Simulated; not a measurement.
# P6Li2I2, BLYP: a self-consistent calculation at fixed positions

Program: an electronic-structure code (development build), plane waves with its own PAW datasets. The cell is a known structure type with other elements put in, then strained and with its atoms displaced. It was generated, and needn't be a real material.

## Input

Lengths are in Å, energies in eV and positions fractional. Keys for the starting density, mixing and convergence are left out.

```yaml
crystal:
  lattice:
    - [6.145452, 0.033443, 0.048036]
    - [-3.043764, 5.378049, 0.026637]
    - [0.045335, 0.055203, 5.876749]
  atoms:
    - { symbol: P, position: [0.332157, 0.093663, 0.913449] }
    - { symbol: P, position: [0.25102, 0.343436, 0.414316] }
    - { symbol: P, position: [0.908056, 0.250486, 0.913573] }
    - { symbol: P, position: [0.667709, 0.909127, 0.414693] }
    - { symbol: P, position: [0.747117, 0.64853, 0.914333] }
    - { symbol: P, position: [0.084052, 0.739972, 0.417977] }
    - { symbol: Li, position: [0.005896, 0.00393, 0.658939] }
    - { symbol: Li, position: [0.005751, 0.997359, 0.155058] }
    - { symbol: I, position: [0.341429, 0.666357, 0.258824] }
    - { symbol: I, position: [0.659802, 0.332027, 0.75403] }
kpoints:
  mp_grid: { grid: [4, 4, 3], shift: [0.5, 0.0, 0.0] }
magnetization:
  spin_polarized: false
scf:
  occupations: { method: cold, width: 0.0824 }
  lower_state_search: "off"
hamiltonian:
  pseudopotentials: { kind: paw }
  xc: blyp
total_charge: -1
basis:
  ecutwfc: 420
```

## Result

- Free energy: -19999.5598 eV per cell, -1999.9560 eV per atom (its zero depends on the PAW datasets)
- Energy extrapolated to zero smearing: -19999.5596 eV per cell
- Valence electrons: 71
- k-points at the start of the run: 24
- Spin: not polarised

Electrons near each atom are the smooth valence density's integral over a sphere (radii in Å: P 1.39, Li 1.40, I 1.40). The spheres may overlap, only waves up to 11 Å⁻¹ are summed, and the values aren't ionic charges.

| Atom | Electrons |
|---|---|
| P 1 | 5.08 |
| P 2 | 5.13 |
| P 3 | 4.97 |
| P 4 | 4.98 |
| P 5 | 5.10 |
| P 6 | 4.98 |
| Li 7 | 3.42 |
| Li 8 | 3.41 |
| I 9 | 16.20 |
| I 10 | 16.23 |

Long-wave Fourier components of the smooth valence density, as its integral over the cell times exp(-iG·r), in electrons:

| h k l | d, Å | Re | Im |
|---|---|---|---|
| 0 0 1 | 5.875 | -0.45 | 0.17 |
| 0 1 0 | 5.394 | -7.27 | -0.26 |
| 1 0 0 | 5.364 | -7.60 | 0.02 |
| 1 -1 0 | 5.315 | -5.49 | -0.15 |
| 0 1 1 | 4.011 | 23.5 | -4.27 |
| 1 0 1 | 4.007 | -22.2 | 4.18 |
| 1 -1 1 | 3.950 | 23.7 | -4.65 |
| 0 1 -1 | 3.937 | -22.8 | -4.52 |
| 1 -1 -1 | 3.934 | -23.2 | -4.24 |
| 1 0 -1 | 3.917 | 22.2 | 3.89 |
| 1 1 0 | 3.118 | 19.6 | -0.10 |
| 1 -2 0 | 3.089 | 19.8 | -0.07 |
| 2 -1 0 | 3.072 | 19.2 | -0.67 |
| 0 0 2 | 2.938 | -16.3 | 7.44 |

This state isn't known to be the ground state.
